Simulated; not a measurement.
# RbF3V, LDA: a self-consistent calculation at fixed positions

Program: an electronic-structure code (development build), plane waves with its own PAW datasets. The cell is a slab in vacuum. It was generated, and needn't be a real material.

## Input

Lengths are in Å, energies in eV and positions fractional. Keys for the starting density, mixing and convergence are left out.

```yaml
crystal:
  lattice:
    - [4.23417, 0.0, 0.0]
    - [-0.002974, -5.845322, 0.0]
    - [0.0, 0.0, 15.744895]
  atoms:
    - { symbol: Rb, position: [0.983324, 0.387615, 0.140483] }
    - { symbol: F, position: [0.999926, 0.853263, 0.13515] }
    - { symbol: F, position: [0.549274, 0.137224, 0.049118] }
    - { symbol: F, position: [0.491396, 0.648084, 0.039727] }
    - { symbol: V, position: [0.500346, 0.871863, 0.144914] }
kpoints:
  mp_grid: { grid: [4, 3, 1], shift: [0.5, 0.5, 0.0] }
magnetization:
  spin_polarized: false
scf:
  occupations: { method: fermi_dirac, width: 0.0154 }
  lower_state_search: "off"
hamiltonian:
  pseudopotentials: { kind: paw }
  xc: lda
basis:
  ecutwfc: 420
```

## Result

- Free energy: -8410.6627 eV per cell, -1682.1325 eV per atom (its zero depends on the PAW datasets)
- Energy extrapolated to zero smearing: -8410.6491 eV per cell
- Valence electrons: 43
- k-points at the start of the run: 6
- Spin: not polarised

Electrons near each atom are the smooth valence density's integral over a sphere (radii in Å: Rb 1.40, F 0.96, V 1.40). The spheres may overlap, only waves up to 11 Å⁻¹ are summed, and the values aren't ionic charges.

| Atom | Electrons |
|---|---|
| Rb 1 | 7.44 |
| F 2 | 6.64 |
| F 3 | 6.57 |
| F 4 | 6.56 |
| V 5 | 11.78 |

Long-wave Fourier components of the smooth valence density, as its integral over the cell times exp(-iG·r), in electrons:

| h k l | d, Å | Re | Im |
|---|---|---|---|
| 0 0 1 | 15.745 | 31.4 | -25.5 |
| 0 0 2 | 7.872 | 6.54 | -33.0 |
| 0 1 0 | 5.845 | 6.79 | 9.10 |
| 0 1 1 | 5.480 | 10.8 | 0.53 |
| 0 1 -1 | 5.480 | -2.30 | 11.1 |
| 0 0 3 | 5.248 | -12.3 | -20.8 |
| 0 1 2 | 4.693 | 6.63 | -7.89 |
| 0 1 -2 | 4.693 | -9.21 | 5.48 |
| 1 0 0 | 4.234 | -10.1 | 2.23 |
| 1 0 1 | 4.089 | -9.01 | 3.88 |
| 1 0 -1 | 4.089 | -11.0 | -0.12 |
| 0 0 4 | 3.936 | -14.2 | -2.72 |
| 0 1 3 | 3.905 | -2.36 | -9.80 |
| 0 1 -3 | 3.905 | -9.05 | -2.97 |

This state isn't known to be the ground state.
